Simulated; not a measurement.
# Pr2Si2F7, PBEsol: a self-consistent calculation at fixed positions

Program: an electronic-structure code (development build), plane waves with its own PAW datasets. The cell is a known structure type with other elements put in, at an estimated volume. It was generated, and needn't be a real material.

## Input

Lengths are in Å, energies in eV and positions fractional. Keys for the starting density, mixing and convergence are left out.

```yaml
crystal:
  lattice:
    - [3.65681302, 4.78284342, 0.0]
    - [3.65681302, -4.78284342, 0.0]
    - [1.20043758, 0.0, -5.14638439]
  atoms:
    - { symbol: Pr, position: [0.3, 0.7, 0.5] }
    - { symbol: Pr, position: [0.7, 0.3, 0.5] }
    - { symbol: Si, position: [0.222, 0.222, 0.064] }
    - { symbol: Si, position: [0.778, 0.778, 0.936] }
    - { symbol: F, position: [0.0, 0.0, 0.0] }
    - { symbol: F, position: [0.403, 0.403, 0.767] }
    - { symbol: F, position: [0.597, 0.597, 0.233] }
    - { symbol: F, position: [0.4, 0.1, 0.269] }
    - { symbol: F, position: [0.9, 0.6, 0.731] }
    - { symbol: F, position: [0.6, 0.9, 0.731] }
    - { symbol: F, position: [0.1, 0.4, 0.269] }
kpoints:
  mp_grid: { grid: [3, 3, 4], shift: [0.5, 0.5, 0.0] }
magnetization:
  spin_polarized: false
scf:
  occupations: { method: fermi_dirac, width: 0.0569 }
  lower_state_search: "off"
hamiltonian:
  pseudopotentials: { kind: paw }
  xc: pbesol
basis:
  ecutwfc: 420
```

## Result

- Free energy: -20528.0621 eV per cell, -1866.1875 eV per atom (its zero depends on the PAW datasets)
- Energy extrapolated to zero smearing: -20527.7914 eV per cell
- Valence electrons: 83
- k-points at the start of the run: 14
- Spin: not polarised

Electrons near each atom are the smooth valence density's integral over a sphere (radii in Å: Pr 1.40, Si 1.40, F 0.96). The spheres may overlap, only waves up to 11 Å⁻¹ are summed, and the values aren't ionic charges.

| Atom | Electrons |
|---|---|
| Pr 1 | 10.53 |
| Pr 2 | 10.53 |
| Si 3 | 4.76 |
| Si 4 | 4.76 |
| F 5 | 6.84 |
| F 6 | 6.77 |
| F 7 | 6.77 |
| F 8 | 6.74 |
| F 9 | 6.74 |
| F 10 | 6.74 |
| F 11 | 6.74 |

Long-wave Fourier components of the smooth valence density, as its integral over the cell times exp(-iG·r), in electrons:

| h k l | d, Å | Re | Im |
|---|---|---|---|
| 0 1 0 | 5.713 | -9.36 | 0.00 |
| 1 0 0 | 5.713 | -9.36 | 0.00 |
| 0 0 1 | 5.146 | -9.56 | 0.00 |
| 1 -1 0 | 4.783 | 1.08 | 0.00 |
| 0 1 1 | 4.226 | 1.89 | 0.00 |
| 1 0 1 | 4.226 | 1.89 | 0.00 |
| 1 1 0 | 3.561 | -2.44 | 0.00 |
| 0 1 -1 | 3.518 | 17.4 | 0.00 |
| 1 0 -1 | 3.518 | 17.4 | 0.00 |
| 1 -1 1 | 3.503 | 21.6 | 0.00 |
| 1 -1 -1 | 3.503 | 21.6 | 0.00 |
| 1 1 1 | 3.300 | -17.2 | 0.00 |
| 1 -2 0 | 2.910 | 5.69 | 0.00 |
| 2 -1 0 | 2.910 | 5.69 | 0.00 |

This state isn't known to be the ground state.
